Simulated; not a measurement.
# F6CoCs2, a composed functional: a self-consistent calculation at fixed positions

Program: an electronic-structure code (development build), plane waves with its own PAW datasets. The cell is a known structure type with other elements put in, at an estimated volume. It was generated, and needn't be a real material.

## Input

Lengths are in Å, energies in eV and positions fractional. Keys for the starting density, mixing and convergence are left out.

```yaml
crystal:
  lattice:
    - [0.0, 4.4671617, 4.4671617]
    - [4.4671617, 0.0, 4.4671617]
    - [4.4671617, 4.4671617, 0.0]
  atoms:
    - { symbol: F, position: [0.808, 0.192, 0.192] }
    - { symbol: F, position: [0.192, 0.808, 0.192] }
    - { symbol: F, position: [0.192, 0.808, 0.808] }
    - { symbol: F, position: [0.808, 0.192, 0.808] }
    - { symbol: F, position: [0.192, 0.192, 0.808] }
    - { symbol: F, position: [0.808, 0.808, 0.192] }
    - { symbol: Co, position: [0.0, 0.0, 0.0] }
    - { symbol: Cs, position: [0.25, 0.25, 0.25] }
    - { symbol: Cs, position: [0.75, 0.75, 0.75] }
kpoints:
  mp_grid: { grid: [4, 4, 4], shift: [0.0, 0.0, 0.0] }
magnetization:
  spin_polarized: false
scf:
  occupations: { method: fermi_dirac }
  lower_state_search: "off"
hamiltonian:
  pseudopotentials: { kind: paw }
  xc: { exchange: { b88: 0.26, rpw86: 0.74 }, correlation: lyp }
basis:
  ecutwfc: 420
```

## Result

- Free energy: -21466.8329 eV per cell, -2385.2037 eV per atom (its zero depends on the PAW datasets)
- Energy extrapolated to zero smearing: -21466.7004 eV per cell
- Valence electrons: 77
- k-points at the start of the run: 8
- Spin: not polarised

Electrons near each atom are the smooth valence density's integral over a sphere (radii in Å: F 0.96, Co 1.39, Cs 1.40). The spheres may overlap, only waves up to 11 Å⁻¹ are summed, and the values aren't ionic charges.

| Atom | Electrons |
|---|---|
| F 1 | 6.74 |
| F 2 | 6.74 |
| F 3 | 6.74 |
| F 4 | 6.74 |
| F 5 | 6.74 |
| F 6 | 6.74 |
| Co 7 | 20.30 |
| Cs 8 | 6.63 |
| Cs 9 | 6.63 |

Long-wave Fourier components of the smooth valence density, as its integral over the cell times exp(-iG·r), in electrons:

| h k l | d, Å | Re | Im |
|---|---|---|---|
| 0 0 1 | 5.158 | 28.7 | 0.00 |
| 0 1 0 | 5.158 | 28.7 | 0.00 |
| 1 0 0 | 5.158 | 28.7 | 0.00 |
| 1 1 1 | 5.158 | 28.7 | 0.00 |
| 0 1 1 | 4.467 | 19.6 | 0.00 |
| 1 0 1 | 4.467 | 19.6 | 0.00 |
| 1 1 0 | 4.467 | 19.6 | 0.00 |
| 0 1 -1 | 3.159 | 13.6 | 0.00 |
| 1 0 -1 | 3.159 | 13.6 | 0.00 |
| 1 1 2 | 3.159 | 13.6 | 0.00 |
| 1 -1 0 | 3.159 | 13.6 | 0.00 |
| 1 2 1 | 3.159 | 13.6 | 0.00 |
| 2 1 1 | 3.159 | 13.6 | 0.00 |
| 0 1 2 | 2.694 | 9.76 | 0.00 |

This state isn't known to be the ground state.
